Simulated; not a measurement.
# Sr6Zn4S15Se, r2SCAN: a self-consistent calculation at fixed positions

Program: an electronic-structure code (development build), plane waves with its own PAW datasets. The cell is a crystal's, with a point defect. It was generated, and needn't be a real material.

## Input

Lengths are in Å, energies in eV and positions fractional. Keys for the starting density, mixing and convergence are left out.

```yaml
crystal:
  lattice:
    - [9.4063, 5.382334, -0.056225]
    - [-3.283894, 5.639475, -0.194387]
    - [0.157946, -3.940471, 7.866983]
  atoms:
    - { symbol: Sr, position: [0.004702, 0.003482, 0.006104] }
    - { symbol: Sr, position: [0.501285, 0.499343, 0.99392] }
    - { symbol: Sr, position: [0.099011, 0.27851, 0.591954] }
    - { symbol: Sr, position: [0.593718, 0.799303, 0.604831] }
    - { symbol: Sr, position: [0.397722, 0.217407, 0.40303] }
    - { symbol: Sr, position: [0.891942, 0.673639, 0.379448] }
    - { symbol: Zn, position: [0.195653, 0.607249, 0.210613] }
    - { symbol: Zn, position: [0.696903, 0.083468, 0.217767] }
    - { symbol: Zn, position: [0.305347, 0.893728, 0.774061] }
    - { symbol: Zn, position: [0.792906, 0.381226, 0.775642] }
    - { symbol: S, position: [0.169819, 0.487882, 0.982153] }
    - { symbol: S, position: [0.661437, 0.99685, 0.976324] }
    - { symbol: S, position: [0.343174, 0.018641, 0.029736] }
    - { symbol: S, position: [0.841734, 0.483294, 0.027773] }
    - { symbol: S, position: [0.362611, 0.598756, 0.697023] }
    - { symbol: S, position: [0.864829, 0.06825, 0.691976] }
    - { symbol: S, position: [0.359489, 0.089515, 0.697635] }
    - { symbol: S, position: [0.867166, 0.605138, 0.680154] }
    - { symbol: S, position: [0.113681, 0.847316, 0.692592] }
    - { symbol: S, position: [0.610654, 0.351102, 0.681851] }
    - { symbol: S, position: [0.131286, 0.914428, 0.309157] }
    - { symbol: S, position: [0.630843, 0.39311, 0.312776] }
    - { symbol: Se, position: [0.378833, 0.642449, 0.294852] }
    - { symbol: S, position: [0.873351, 0.139767, 0.297328] }
    - { symbol: S, position: [0.116708, 0.382314, 0.288493] }
    - { symbol: S, position: [0.618799, 0.90383, 0.327886] }
kpoints:
  mp_grid: { grid: [2, 3, 3], shift: [0.5, 0.0, 0.0] }
magnetization:
  spin_polarized: false
scf:
  occupations: { method: fermi_dirac, width: 0.0817 }
  lower_state_search: "off"
hamiltonian:
  pseudopotentials: { kind: paw }
  xc: r2scan
total_charge: -2
basis:
  ecutwfc: 500
```

## Result

- Free energy: -53693.8481 eV per cell, -2065.1480 eV per atom (its zero depends on the PAW datasets)
- Energy extrapolated to zero smearing: -53693.6219 eV per cell
- Valence electrons: 216
- k-points at the start of the run: 9
- Spin: not polarised

Electrons near each atom are the smooth valence density's integral over a sphere (radii in Å: Sr 1.40, Zn 1.40, S 1.32, Se 1.40). The spheres may overlap, only waves up to 11 Å⁻¹ are summed, and the values aren't ionic charges.

| Atom | Electrons |
|---|---|
| Sr 1 | 8.06 |
| Sr 2 | 8.02 |
| Sr 3 | 8.06 |
| Sr 4 | 8.08 |
| Sr 5 | 8.09 |
| Sr 6 | 8.08 |
| Zn 7 | 13.56 |
| Zn 8 | 13.28 |
| Zn 9 | 13.54 |
| Zn 10 | 12.81 |
| S 11 | 5.82 |
| S 12 | 5.61 |
| S 13 | 5.50 |
| S 14 | 5.56 |
| S 15 | 5.69 |
| S 16 | 5.46 |
| S 17 | 5.81 |
| S 18 | 5.35 |
| S 19 | 5.47 |
| S 20 | 5.62 |
| S 21 | 5.59 |
| S 22 | 5.50 |
| Se 23 | 15.48 |
| S 24 | 5.70 |
| S 25 | 5.51 |
| S 26 | 5.49 |

Long-wave Fourier components of the smooth valence density, as its integral over the cell times exp(-iG·r), in electrons:

| h k l | d, Å | Re | Im |
|---|---|---|---|
| 1 0 0 | 10.529 | -8.43 | -6.88 |
| 0 0 1 | 7.750 | -5.67 | -10.6 |
| 1 0 -1 | 7.095 | 8.77 | -3.34 |
| 0 1 -1 | 6.141 | -5.25 | -9.48 |
| 0 1 0 | 5.882 | -3.95 | 5.69 |
| 1 0 1 | 5.637 | -2.78 | 4.09 |
| 1 1 -1 | 5.483 | -23.4 | 7.85 |
| 1 -1 0 | 5.392 | -21.3 | 10.5 |
| 2 0 0 | 5.265 | -18.6 | 8.64 |
| 1 -1 1 | 5.142 | 21.5 | 0.92 |
| 2 0 -1 | 4.931 | 6.43 | -0.67 |
| 1 1 0 | 4.912 | 21.3 | -1.88 |
| 0 1 -2 | 4.173 | 4.85 | -5.57 |
| 2 -1 0 | 4.155 | 6.85 | -8.12 |

This state isn't known to be the ground state.
